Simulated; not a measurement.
# P6Br2, a composed functional: a self-consistent calculation at fixed positions

Program: an electronic-structure code (development build), plane waves with its own PAW datasets. The cell is a known structure type with other elements put in, then strained and with its atoms displaced. It was generated, and needn't be a real material.

## Input

Lengths are in Å, energies in eV and positions fractional. Keys for the starting density, mixing and convergence are left out.

```yaml
crystal:
  lattice:
    - [2.851275, 3.925653, 0.001087]
    - [2.862309, -3.933681, 0.005001]
    - [-0.007587, 0.003549, -7.127483]
  atoms:
    - { symbol: P, position: [0.089669, 0.860898, 0.014498] }
    - { symbol: P, position: [0.86417, 0.147218, 0.554291] }
    - { symbol: P, position: [0.56243, 0.463393, 0.807331] }
    - { symbol: P, position: [0.418868, 0.537341, 0.276235] }
    - { symbol: P, position: [0.222434, 0.781464, 0.699502] }
    - { symbol: P, position: [0.73877, 0.262877, 0.201701] }
    - { symbol: Br, position: [0.323848, 0.655752, 0.927683] }
    - { symbol: Br, position: [0.657946, 0.363365, 0.434603] }
kpoints:
  mp_grid: { grid: [4, 4, 3], shift: [0.0, 0.0, 0.5] }
magnetization:
  spin_polarized: false
scf:
  occupations: { method: fermi_dirac, width: 0.0158 }
  lower_state_search: "off"
hamiltonian:
  pseudopotentials: { kind: paw }
  xc: { exchange: slater, correlation: lyp }
basis:
  ecutwfc: 420
```

## Result

- Free energy: -9553.8797 eV per cell, -1194.2350 eV per atom (its zero depends on the PAW datasets)
- Energy extrapolated to zero smearing: -9553.8784 eV per cell
- Valence electrons: 44
- k-points at the start of the run: 26
- Spin: not polarised

Electrons near each atom are the smooth valence density's integral over a sphere (radii in Å: P 1.39, Br 1.40). The spheres may overlap, only waves up to 11 Å⁻¹ are summed, and the values aren't ionic charges.

| Atom | Electrons |
|---|---|
| P 1 | 5.01 |
| P 2 | 4.87 |
| P 3 | 4.86 |
| P 4 | 4.78 |
| P 5 | 5.01 |
| P 6 | 5.14 |
| Br 7 | 7.78 |
| Br 8 | 7.67 |

Long-wave Fourier components of the smooth valence density, as its integral over the cell times exp(-iG·r), in electrons:

| h k l | d, Å | Re | Im |
|---|---|---|---|
| 0 0 1 | 7.128 | 0.82 | 1.01 |
| 0 1 0 | 4.628 | -7.49 | 0.17 |
| 1 0 0 | 4.615 | -5.20 | 0.16 |
| 1 -1 0 | 3.930 | -4.26 | -1.53 |
| 0 1 -1 | 3.885 | 5.41 | 6.48 |
| 0 1 1 | 3.877 | -5.69 | 8.99 |
| 1 0 -1 | 3.876 | -4.55 | -8.35 |
| 1 0 1 | 3.872 | 5.09 | -6.23 |
| 0 0 2 | 3.564 | 0.70 | 3.11 |
| 1 -1 1 | 3.443 | 0.09 | 0.22 |
| 1 -1 -1 | 3.440 | 0.83 | 0.91 |
| 1 1 0 | 2.857 | 13.9 | 0.44 |
| 0 1 -2 | 2.827 | 2.72 | 4.57 |
| 1 0 -2 | 2.822 | 1.94 | 4.37 |

This state isn't known to be the ground state.
